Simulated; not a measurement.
# ReCl5Ir, r2SCAN: a self-consistent calculation at fixed positions

Program: an electronic-structure code (development build), plane waves with its own PAW datasets. The cell is a known structure type with other elements put in, then strained and with its atoms displaced. It was generated, and needn't be a real material.

## Input

Lengths are in Å, energies in eV and positions fractional. Keys for the starting density, mixing and convergence are left out.

```yaml
crystal:
  lattice:
    - [4.687244, -0.044895, -0.042622]
    - [-0.044895, 4.703033, -0.138926]
    - [-0.066594, -0.217061, 7.159232]
  atoms:
    - { symbol: Re, position: [0.944432, 0.948704, 0.99204] }
    - { symbol: Cl, position: [0.959467, 0.502798, 0.331057] }
    - { symbol: Cl, position: [0.484811, 0.989263, 0.264501] }
    - { symbol: Cl, position: [0.971011, 0.51017, 0.715124] }
    - { symbol: Cl, position: [0.512057, 0.994818, 0.63967] }
    - { symbol: Cl, position: [0.531806, 0.522162, 0.034224] }
    - { symbol: Ir, position: [0.020303, 0.995366, 0.4853] }
kpoints:
  mp_grid: { grid: [4, 4, 3], shift: [0.5, 0.5, 0.5] }
magnetization:
  spin_polarized: false
scf:
  occupations: { method: fermi_dirac }
  lower_state_search: "off"
hamiltonian:
  pseudopotentials: { kind: paw }
  xc: r2scan
basis:
  ecutwfc: 500
```

## Result

- Free energy: -28239.5801 eV per cell, -4034.2257 eV per atom (its zero depends on the PAW datasets)
- Energy extrapolated to zero smearing: -28239.4245 eV per cell
- Valence electrons: 67
- k-points at the start of the run: 24
- Spin: not polarised

Electrons near each atom are the smooth valence density's integral over a sphere (radii in Å: Re 1.40, Cl 1.28, Ir 1.40). The spheres may overlap, only waves up to 11 Å⁻¹ are summed, and the values aren't ionic charges.

| Atom | Electrons |
|---|---|
| Re 1 | 12.81 |
| Cl 2 | 6.14 |
| Cl 3 | 6.12 |
| Cl 4 | 6.10 |
| Cl 5 | 6.15 |
| Cl 6 | 6.09 |
| Ir 7 | 15.44 |

Long-wave Fourier components of the smooth valence density, as its integral over the cell times exp(-iG·r), in electrons:

| h k l | d, Å | Re | Im |
|---|---|---|---|
| 0 0 1 | 7.149 | -4.87 | -2.80 |
| 0 1 0 | 4.696 | 18.5 | 5.71 |
| 1 0 0 | 4.686 | 18.2 | 5.38 |
| 0 1 -1 | 4.038 | -7.18 | 4.59 |
| 1 0 -1 | 3.954 | -6.08 | 3.16 |
| 1 0 1 | 3.885 | -7.32 | 6.87 |
| 0 1 1 | 3.821 | -6.96 | 2.07 |
| 0 0 2 | 3.574 | 13.2 | -0.30 |
| 1 -1 0 | 3.351 | 8.20 | -3.46 |
| 1 1 0 | 3.284 | 6.04 | 1.43 |
| 1 -1 1 | 3.068 | 6.15 | 1.14 |
| 1 1 -1 | 3.049 | 6.32 | 6.41 |
| 1 -1 -1 | 3.001 | 7.11 | 2.79 |
| 0 1 -2 | 2.930 | 14.8 | 3.07 |

This state isn't known to be the ground state.
